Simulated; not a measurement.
# RhAgF3, HSE06: a self-consistent calculation at fixed positions

Program: an electronic-structure code (development build), plane waves with its own PAW datasets. The cell is a known structure type with other elements put in, at an estimated volume. It was generated, and needn't be a real material.

## Input

Lengths are in Å, energies in eV and positions fractional. Keys for the starting density, mixing and convergence are left out.

```yaml
crystal:
  lattice:
    - [3.919557, 0.0, 0.0]
    - [0.0, 3.919557, 0.0]
    - [0.0, 0.0, 3.919557]
  atoms:
    - { symbol: Rh, position: [0.5, 0.5, 0.5], spin: 1.0 }
    - { symbol: Ag, position: [0.0, 0.0, 0.0] }
    - { symbol: F, position: [0.5, 0.5, 0.0] }
    - { symbol: F, position: [0.0, 0.5, 0.5] }
    - { symbol: F, position: [0.5, 0.0, 0.5] }
kpoints:
  mp_grid: { grid: [5, 5, 5], shift: [0, 0, 0] }
magnetization:
  spin_polarized: true
scf:
  occupations: { method: fermi_dirac }
hamiltonian:
  pseudopotentials: { kind: paw }
  xc: hse06
basis:
  ecutwfc: 420
```

## Result

- Free energy: -16419.2633 eV per cell, -3283.8527 eV per atom (its zero depends on the PAW datasets)
- Energy extrapolated to zero smearing: -16419.2437 eV per cell
- Valence electrons: 57
- k-points at the start of the run: 10
- Spin: collinear
- Total spin moment of the cell: about 0.8 μB

Electrons near each atom are the smooth valence density's integral over a sphere (radii in Å: Rh 1.40, Ag 1.40, F 0.96). The spheres may overlap, only waves up to 11 Å⁻¹ are summed, and the values aren't ionic charges. The spin moments are the program's own, from other spheres that don't overlap.

| Atom | Electrons | Spin moment, μB |
|---|---|---|
| Rh 1 | 16.95 | 0.63 |
| Ag 2 | 17.74 | 0.00 |
| F 3 | 6.82 | 0.01 |
| F 4 | 6.82 | 0.01 |
| F 5 | 6.82 | 0.01 |

Long-wave Fourier components of the smooth valence density, as its integral over the cell times exp(-iG·r), in electrons:

| h k l | d, Å | Re | Im |
|---|---|---|---|
| 0 0 1 | 3.920 | -3.99 | 0.00 |
| 0 1 0 | 3.920 | -3.99 | 0.00 |
| 1 0 0 | 3.920 | -3.99 | 0.00 |
| 0 1 1 | 2.772 | 16.7 | 0.00 |
| 0 1 -1 | 2.772 | 16.7 | 0.00 |
| 1 0 1 | 2.772 | 16.7 | 0.00 |
| 1 0 -1 | 2.772 | 16.7 | 0.00 |
| 1 1 0 | 2.772 | 16.7 | 0.00 |
| 1 -1 0 | 2.772 | 16.7 | 0.00 |
| 1 1 1 | 2.263 | 15.4 | 0.00 |
| 1 1 -1 | 2.263 | 15.4 | 0.00 |
| 1 -1 1 | 2.263 | 15.4 | 0.00 |
| 1 -1 -1 | 2.263 | 15.4 | 0.00 |
| 0 0 2 | 1.960 | 26.5 | 0.00 |

This state isn't known to be the ground state.
